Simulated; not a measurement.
# Be4Se4, a composed functional: a self-consistent calculation at fixed positions

Program: an electronic-structure code (development build), plane waves with its own PAW datasets. The cell is a crystal's, with a point defect. It was generated, and needn't be a real material.

## Input

Lengths are in Å, energies in eV and positions fractional. Keys for the starting density, mixing and convergence are left out.

```yaml
crystal:
  lattice:
    - [-5.095035, 0.02087, 0.01838]
    - [-0.01838, -0.00486, 5.15278]
    - [2.517457, 5.11257, 2.56234]
  atoms:
    - { symbol: Be, position: [0.001379, 0.982046, 0.998736] }
    - { symbol: Be, position: [0.492568, 0.488033, 0.980668] }
    - { symbol: Se, position: [0.736006, 0.777647, 0.507826] }
    - { symbol: Be, position: [0.25489, 0.241225, 0.505363] }
    - { symbol: Se, position: [0.869682, 0.133193, 0.245556] }
    - { symbol: Be, position: [0.429172, 0.619844, 0.263587] }
    - { symbol: Se, position: [0.628415, 0.87156, 0.745817] }
    - { symbol: Se, position: [0.140413, 0.375133, 0.76096] }
kpoints:
  mp_grid: { grid: [4, 4, 4], shift: [0.0, 0.5, 0.0] }
magnetization:
  spin_polarized: false
scf:
  occupations: { method: fermi_dirac, width: 0.1094 }
  lower_state_search: "off"
hamiltonian:
  pseudopotentials: { kind: paw }
  xc: { exchange: r2scan, correlation: pbesol }
basis:
  ecutwfc: 500
```

## Result

- Free energy: -22306.9791 eV per cell, -2788.3724 eV per atom (its zero depends on the PAW datasets)
- Energy extrapolated to zero smearing: -22306.9297 eV per cell
- Valence electrons: 72
- k-points at the start of the run: 32
- Spin: not polarised

Electrons near each atom are the smooth valence density's integral over a sphere (radii in Å: Be 1.31, Se 1.40). The spheres may overlap, only waves up to 11 Å⁻¹ are summed, and the values aren't ionic charges.

| Atom | Electrons |
|---|---|
| Be 1 | 1.89 |
| Be 2 | 2.30 |
| Se 3 | 15.90 |
| Be 4 | 1.99 |
| Se 5 | 15.39 |
| Be 6 | 1.87 |
| Se 7 | 15.73 |
| Se 8 | 15.38 |

Long-wave Fourier components of the smooth valence density, as its integral over the cell times exp(-iG·r), in electrons:

| h k l | d, Å | Re | Im |
|---|---|---|---|
| 0 0 1 | 5.125 | -11.4 | 13.1 |
| 0 1 0 | 4.607 | 9.98 | 3.04 |
| 0 1 1 | 4.600 | -12.7 | -21.3 |
| 1 0 0 | 4.577 | 5.98 | 20.2 |
| 1 0 -1 | 4.548 | -6.89 | -3.83 |
| 1 1 0 | 3.636 | -22.4 | 1.91 |
| 1 -1 -1 | 3.610 | 0.56 | -5.47 |
| 1 1 1 | 2.972 | 10.7 | -34.2 |
| 1 -1 0 | 2.961 | 12.7 | 35.5 |
| 1 1 -1 | 2.959 | 13.5 | 32.6 |
| 1 -1 -2 | 2.942 | 11.2 | -29.2 |
| 0 1 -1 | 2.850 | 5.77 | -3.97 |
| 1 0 1 | 2.849 | 9.21 | -18.0 |
| 0 1 2 | 2.845 | -2.81 | 15.1 |

This state isn't known to be the ground state.
